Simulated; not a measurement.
# O9C3Ca2Na2Ba3Ga3H3Sn3, PBE: a self-consistent calculation at fixed positions

Program: an electronic-structure code (development build), plane waves with its own PAW datasets. The cell is a stack of two films. It was generated, and needn't be a real material.

## Input

Lengths are in Å, energies in eV and positions fractional. Keys for the starting density, mixing and convergence are left out.

```yaml
crystal:
  lattice:
    - [6.025171, -0.044362, -0.029859]
    - [0.03559, -4.559512, -0.043503]
    - [-0.088392, 0.160523, 17.077457]
  atoms:
    - { symbol: O, position: [0.092585, 0.450417, 0.06038] }
    - { symbol: O, position: [0.22522, 0.46797, 0.292858] }
    - { symbol: O, position: [0.966273, 0.216962, 0.176228] }
    - { symbol: O, position: [0.531332, 0.656921, 0.293742] }
    - { symbol: O, position: [0.969869, 0.670392, 0.17699] }
    - { symbol: O, position: [0.542042, 0.211946, 0.295488] }
    - { symbol: C, position: [0.01937, 0.4543, 0.132141] }
    - { symbol: C, position: [0.431718, 0.432257, 0.30283] }
    - { symbol: O, position: [0.933581, 0.92973, 0.360802] }
    - { symbol: O, position: [0.3653, 0.954435, 0.113366] }
    - { symbol: O, position: [0.661941, 0.941697, 0.034229] }
    - { symbol: C, position: [0.468207, 0.959376, 0.035937] }
    - { symbol: Ca, position: [0.21917, 0.927243, 0.258655] }
    - { symbol: Ca, position: [0.025184, 0.964695, 0.037348] }
    - { symbol: Na, position: [0.866882, 0.449509, 0.308752] }
    - { symbol: Na, position: [0.681798, 0.982438, 0.194945] }
    - { symbol: Ba, position: [0.597683, 0.420902, 0.585929] }
    - { symbol: Ba, position: [0.605545, 0.938349, 0.77547] }
    - { symbol: Ba, position: [0.607618, 0.427151, 0.967921] }
    - { symbol: Ga, position: [0.15537, 0.947371, 0.521491] }
    - { symbol: Ga, position: [0.161808, 0.426546, 0.717252] }
    - { symbol: Ga, position: [0.143154, 0.940368, 0.902546] }
    - { symbol: H, position: [0.473602, 0.95766, 0.510188] }
    - { symbol: H, position: [0.476039, 0.451994, 0.710341] }
    - { symbol: H, position: [0.48427, 0.932129, 0.906866] }
    - { symbol: Sn, position: [0.030264, 0.465866, 0.456777] }
    - { symbol: Sn, position: [0.042592, 0.957816, 0.650646] }
    - { symbol: Sn, position: [0.031531, 0.440143, 0.837363] }
kpoints:
  mp_grid: { grid: [3, 4, 1], shift: [0.5, 0.0, 0.5] }
magnetization:
  spin_polarized: false
scf:
  occupations: { method: fermi_dirac }
  lower_state_search: "off"
hamiltonian:
  pseudopotentials: { kind: paw }
  xc: pbe
basis:
  ecutwfc: 420
```

## Result

- Free energy: -59783.5487 eV per cell, -2135.1267 eV per atom (its zero depends on the PAW datasets)
- Energy extrapolated to zero smearing: -59783.3842 eV per cell
- Valence electrons: 218
- k-points at the start of the run: 7
- Spin: not polarised

Electrons near each atom are the smooth valence density's integral over a sphere (radii in Å: O 0.95, C 1.06, Ca 1.40, Na 1.40, Ba 1.40, Ga 1.40, H 0.66, Sn 1.40). The spheres may overlap, only waves up to 11 Å⁻¹ are summed, and the values aren't ionic charges.

| Atom | Electrons |
|---|---|
| O 1 | 5.93 |
| O 2 | 6.06 |
| O 3 | 5.88 |
| O 4 | 6.14 |
| O 5 | 6.00 |
| O 6 | 6.14 |
| C 7 | 5.69 |
| C 8 | 6.86 |
| O 9 | 5.39 |
| O 10 | 5.71 |
| O 11 | 6.19 |
| C 12 | 5.21 |
| Ca 13 | 8.68 |
| Ca 14 | 8.79 |
| Na 15 | 8.62 |
| Na 16 | 8.63 |
| Ba 17 | 7.40 |
| Ba 18 | 7.42 |
| Ba 19 | 7.47 |
| Ga 20 | 12.23 |
| Ga 21 | 12.42 |
| Ga 22 | 12.13 |
| H 23 | 0.60 |
| H 24 | 0.67 |
| H 25 | 0.65 |
| Sn 26 | 12.17 |
| Sn 27 | 12.53 |
| Sn 28 | 12.64 |

Long-wave Fourier components of the smooth valence density, as its integral over the cell times exp(-iG·r), in electrons:

| h k l | d, Å | Re | Im |
|---|---|---|---|
| 0 0 1 | 17.075 | 9.70 | -17.3 |
| 0 0 2 | 8.537 | -16.4 | -4.00 |
| 1 0 0 | 6.024 | 47.8 | -23.2 |
| 1 0 -1 | 5.699 | -20.2 | -2.79 |
| 0 0 3 | 5.691 | 7.77 | 13.2 |
| 1 0 1 | 5.664 | 6.76 | 15.1 |
| 1 0 -2 | 4.945 | 5.14 | -2.35 |
| 1 0 2 | 4.899 | 5.54 | -2.13 |
| 0 1 0 | 4.559 | 10.1 | 0.39 |
| 0 1 -1 | 4.425 | 11.4 | 4.49 |
| 0 1 1 | 4.384 | 17.9 | 1.33 |
| 0 0 4 | 4.269 | 15.6 | -15.0 |
| 1 0 -3 | 4.158 | -19.1 | 18.1 |
| 1 0 3 | 4.117 | -16.6 | -7.34 |

This state isn't known to be the ground state.
